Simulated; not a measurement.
# S8Lu4Cd2, r2SCAN: a self-consistent calculation at fixed positions

Program: an electronic-structure code (development build), plane waves with its own PAW datasets. The cell is a slab in vacuum. It was generated, and needn't be a real material.

## Input

Lengths are in Å, energies in eV and positions fractional. Keys for the starting density, mixing and convergence are left out.

```yaml
crystal:
  lattice:
    - [7.533719, 0.0, 0.0]
    - [-3.786875, 6.548926, 0.0]
    - [0.0, 0.0, 17.431163]
  atoms:
    - { symbol: S, position: [0.669267, 0.85842, 0.319359] }
    - { symbol: S, position: [0.525454, 0.998827, 0.146544] }
    - { symbol: S, position: [0.485868, 0.512307, 0.128659] }
    - { symbol: S, position: [0.959669, 0.968546, 0.137383] }
    - { symbol: S, position: [0.211648, 0.339684, 0.317288] }
    - { symbol: S, position: [0.03628, 0.52081, 0.142816] }
    - { symbol: S, position: [0.691347, 0.349587, 0.297378] }
    - { symbol: S, position: [0.158363, 0.829903, 0.309042] }
    - { symbol: Lu, position: [0.673828, 0.863316, 0.025436] }
    - { symbol: Lu, position: [0.118012, 0.317359, 0.048947] }
    - { symbol: Lu, position: [0.819851, 0.15524, 0.23153] }
    - { symbol: Lu, position: [0.672952, 0.398161, 0.037189] }
    - { symbol: Cd, position: [0.148595, 0.824006, 0.165581] }
    - { symbol: Cd, position: [0.531075, 0.512328, 0.271486] }
kpoints:
  mp_grid: { grid: [3, 3, 1], shift: [0.5, 0.5, 0.0] }
magnetization:
  spin_polarized: false
scf:
  occupations: { method: fermi_dirac }
  lower_state_search: "off"
hamiltonian:
  pseudopotentials: { kind: paw }
  xc: r2scan
basis:
  ecutwfc: 500
```

## Result

- Free energy: -82760.6174 eV per cell, -5911.4727 eV per atom (its zero depends on the PAW datasets)
- Energy extrapolated to zero smearing: -82760.4518 eV per cell
- Valence electrons: 188
- k-points at the start of the run: 5
- Spin: not polarised

Electrons near each atom are the smooth valence density's integral over a sphere (radii in Å: S 1.32, Lu 1.40, Cd 1.40). The spheres may overlap, only waves up to 11 Å⁻¹ are summed, and the values aren't ionic charges.

| Atom | Electrons |
|---|---|
| S 1 | 5.22 |
| S 2 | 5.42 |
| S 3 | 5.40 |
| S 4 | 5.53 |
| S 5 | 5.18 |
| S 6 | 5.74 |
| S 7 | 5.45 |
| S 8 | 4.90 |
| Lu 9 | 22.66 |
| Lu 10 | 22.76 |
| Lu 11 | 23.08 |
| Lu 12 | 22.64 |
| Cd 13 | 19.34 |
| Cd 14 | 19.22 |

Long-wave Fourier components of the smooth valence density, as its integral over the cell times exp(-iG·r), in electrons:

| h k l | d, Å | Re | Im |
|---|---|---|---|
| 0 0 1 | 17.431 | 87.7 | -118 |
| 0 0 2 | 8.716 | -7.46 | -54.8 |
| 0 1 0 | 6.549 | -9.94 | -16.1 |
| 1 -1 0 | 6.539 | 10.4 | 23.4 |
| 1 0 0 | 6.522 | -2.15 | 34.7 |
| 0 1 1 | 6.130 | -12.7 | -6.17 |
| 0 1 -1 | 6.130 | 3.90 | -11.7 |
| 1 -1 1 | 6.122 | 12.8 | 13.1 |
| 1 -1 -1 | 6.122 | -5.42 | 16.0 |
| 1 0 1 | 6.108 | 18.9 | 17.9 |
| 1 0 -1 | 6.108 | -10.6 | 21.3 |
| 0 0 3 | 5.810 | 31.7 | -7.41 |
| 0 1 2 | 5.236 | -10.1 | -8.52 |
| 0 1 -2 | 5.236 | -7.04 | 1.84 |

This state isn't known to be the ground state.
